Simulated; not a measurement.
# Rb2Li2Cr2O8, a composed functional: a self-consistent calculation at fixed positions

Program: an electronic-structure code (development build), plane waves with its own PAW datasets. The cell is a slab in vacuum. It was generated, and needn't be a real material.

## Input

Lengths are in Å, energies in eV and positions fractional. Keys for the starting density, mixing and convergence are left out.

```yaml
crystal:
  lattice:
    - [5.436233, 0.0, 0.0]
    - [-0.271206, -9.374549, 0.0]
    - [0.0, 0.0, 12.399313]
  atoms:
    - { symbol: Rb, position: [0.91681, 0.004727, 0.073397], spin: 0.0 }
    - { symbol: Rb, position: [0.899383, 0.503378, 0.071407], spin: 0.0 }
    - { symbol: Li, position: [0.896325, 0.178378, 0.330761], spin: 0.0 }
    - { symbol: Li, position: [0.390773, 0.679319, 0.204551], spin: 0.0 }
    - { symbol: Cr, position: [0.886266, 0.790756, 0.341547], spin: 3.0 }
    - { symbol: Cr, position: [0.390682, 0.295575, 0.198277], spin: 3.0 }
    - { symbol: O, position: [0.864775, 0.965156, 0.329371], spin: 0.0 }
    - { symbol: O, position: [0.395692, 0.483785, 0.19763], spin: 0.0 }
    - { symbol: O, position: [0.097099, 0.225379, 0.217946], spin: 0.0 }
    - { symbol: O, position: [0.519799, 0.245996, 0.084352], spin: 0.0 }
    - { symbol: O, position: [0.556393, 0.234611, 0.30731], spin: 0.0 }
    - { symbol: O, position: [0.07146, 0.746797, 0.226608], spin: 0.0 }
    - { symbol: O, position: [0.597199, 0.742495, 0.328667], spin: 0.0 }
    - { symbol: O, position: [0.537799, 0.725222, 0.057089], spin: 0.0 }
kpoints:
  mp_grid: { grid: [4, 2, 1], shift: [0.0, 0.0, 0.0] }
magnetization:
  spin_polarized: true
scf:
  occupations: { method: fermi_dirac }
hamiltonian:
  pseudopotentials: { kind: paw }
  xc: { exchange: { slater: 0.66, rpw86: 0.34 }, correlation: vwn5 }
basis:
  ecutwfc: 420
```

## Result

- Free energy: -18100.1421 eV per cell, -1292.8673 eV per atom (its zero depends on the PAW datasets)
- Energy extrapolated to zero smearing: -18100.0579 eV per cell
- Valence electrons: 100
- k-points at the start of the run: 6
- Spin: collinear
- Total spin moment of the cell: about 0.0 μB

Electrons near each atom are the smooth valence density's integral over a sphere (radii in Å: Rb 1.40, Li 1.40, Cr 1.40, O 0.95). The spheres may overlap, only waves up to 11 Å⁻¹ are summed, and the values aren't ionic charges. The spin moments are the program's own, from other spheres that don't overlap.

| Atom | Electrons | Spin moment, μB |
|---|---|---|
| Rb 1 | 7.41 | 0.00 |
| Rb 2 | 7.43 | 0.00 |
| Li 3 | 3.38 | 0.00 |
| Li 4 | 3.76 | 0.00 |
| Cr 5 | 15.28 | 0.65 |
| Cr 6 | 15.81 | 0.01 |
| O 7 | 5.63 | -0.02 |
| O 8 | 5.58 | -0.01 |
| O 9 | 5.64 | 0.00 |
| O 10 | 5.63 | 0.00 |
| O 11 | 5.57 | 0.00 |
| O 12 | 5.54 | -0.03 |
| O 13 | 5.64 | -0.03 |
| O 14 | 5.30 | -0.85 |

Long-wave Fourier components of the smooth valence density, as the integral over the cell of the density times exp(-iG·r), in electrons:

| h k l | d, Å | Re | Im |
|---|---|---|---|
| 0 0 1 | 12.399 | 18.5 | -75.4 |
| 0 1 0 | 9.374 | -0.24 | 0.85 |
| 0 1 1 | 7.478 | -10.8 | -9.73 |
| 0 1 -1 | 7.478 | -7.44 | -10.6 |
| 0 0 2 | 6.200 | -28.2 | -9.78 |
| 1 0 0 | 5.434 | -1.33 | 9.77 |
| 0 1 2 | 5.171 | -16.8 | 20.0 |
| 0 1 -2 | 5.171 | 19.8 | -8.53 |
| 1 0 1 | 4.977 | -3.98 | -3.99 |
| 1 0 -1 | 4.977 | -9.19 | -7.17 |
| 1 -1 0 | 4.761 | 30.8 | -4.71 |
| 0 2 0 | 4.687 | -31.5 | 5.56 |
| 1 1 0 | 4.643 | 0.04 | 27.1 |
| 1 -1 1 | 4.445 | -6.05 | -26.3 |

This state isn't known to be the ground state.
